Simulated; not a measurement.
# OLiLa, HSE06: a self-consistent calculation at fixed positions

Program: an electronic-structure code (development build), plane waves with its own PAW datasets. The cell is a known structure type with other elements put in, then strained and with its atoms displaced. It was generated, and needn't be a real material.

## Input

Lengths are in Å, energies in eV and positions fractional. Keys for the starting density, mixing and convergence are left out.

```yaml
crystal:
  lattice:
    - [-0.001995, 3.149094, 3.150148]
    - [3.156161, -0.002104, 3.150256]
    - [3.154073, 3.147115, -1.6e-05]
  atoms:
    - { symbol: O, position: [0.981415, 0.01423, 0.005175] }
    - { symbol: Li, position: [0.278828, 0.253115, 0.237844] }
    - { symbol: La, position: [0.534939, 0.438582, 0.527119] }
kpoints:
  mp_grid: { grid: [3, 3, 3], shift: [0, 0, 0] }
magnetization:
  spin_polarized: false
scf:
  occupations: { method: fermi_dirac }
hamiltonian:
  pseudopotentials: { kind: paw }
  xc: hse06
basis:
  ecutwfc: 420
```

## Result

The hybrid ran on the mesh above. Its free energy and density were then corrected to a 5×5×5 mesh, by adding the change that a PBE run showed between the two meshes.

- Free energy: -7024.1996 eV per cell, -2341.3999 eV per atom (its zero depends on the PAW datasets)
- Valence electrons: 20
- k-points at the start of the run: 14
- Spin: not polarised

Electrons near each atom are the smooth valence density's integral over a sphere (radii in Å: O 0.95, Li 1.40, La 1.40). The spheres may overlap, only waves up to 11 Å⁻¹ are summed, and the values aren't ionic charges.

| Atom | Electrons |
|---|---|
| O 1 | 5.41 |
| Li 2 | 2.84 |
| La 3 | 8.15 |

Long-wave Fourier components of the smooth valence density, as its integral over the cell times exp(-iG·r), in electrons:

| h k l | d, Å | Re | Im |
|---|---|---|---|
| 0 1 0 | 3.641 | 0.14 | -4.39 |
| 1 0 0 | 3.641 | -0.44 | -0.20 |
| 0 0 1 | 3.638 | 0.06 | -1.23 |
| 1 1 1 | 3.638 | 0.06 | 1.94 |
| 0 1 1 | 3.156 | 6.90 | 0.23 |
| 1 1 0 | 3.150 | 6.99 | 1.19 |
| 1 0 1 | 3.149 | 6.72 | -1.03 |
| 1 -1 0 | 2.231 | 6.54 | -0.72 |
| 1 2 1 | 2.230 | 6.82 | 0.23 |
| 1 0 -1 | 2.230 | 6.89 | 0.02 |
| 1 1 2 | 2.228 | 6.91 | -0.55 |
| 0 1 -1 | 2.227 | 6.64 | 0.75 |
| 2 1 1 | 2.227 | 6.81 | -0.53 |
| 0 2 1 | 1.903 | 1.61 | 0.22 |

This state isn't known to be the ground state.
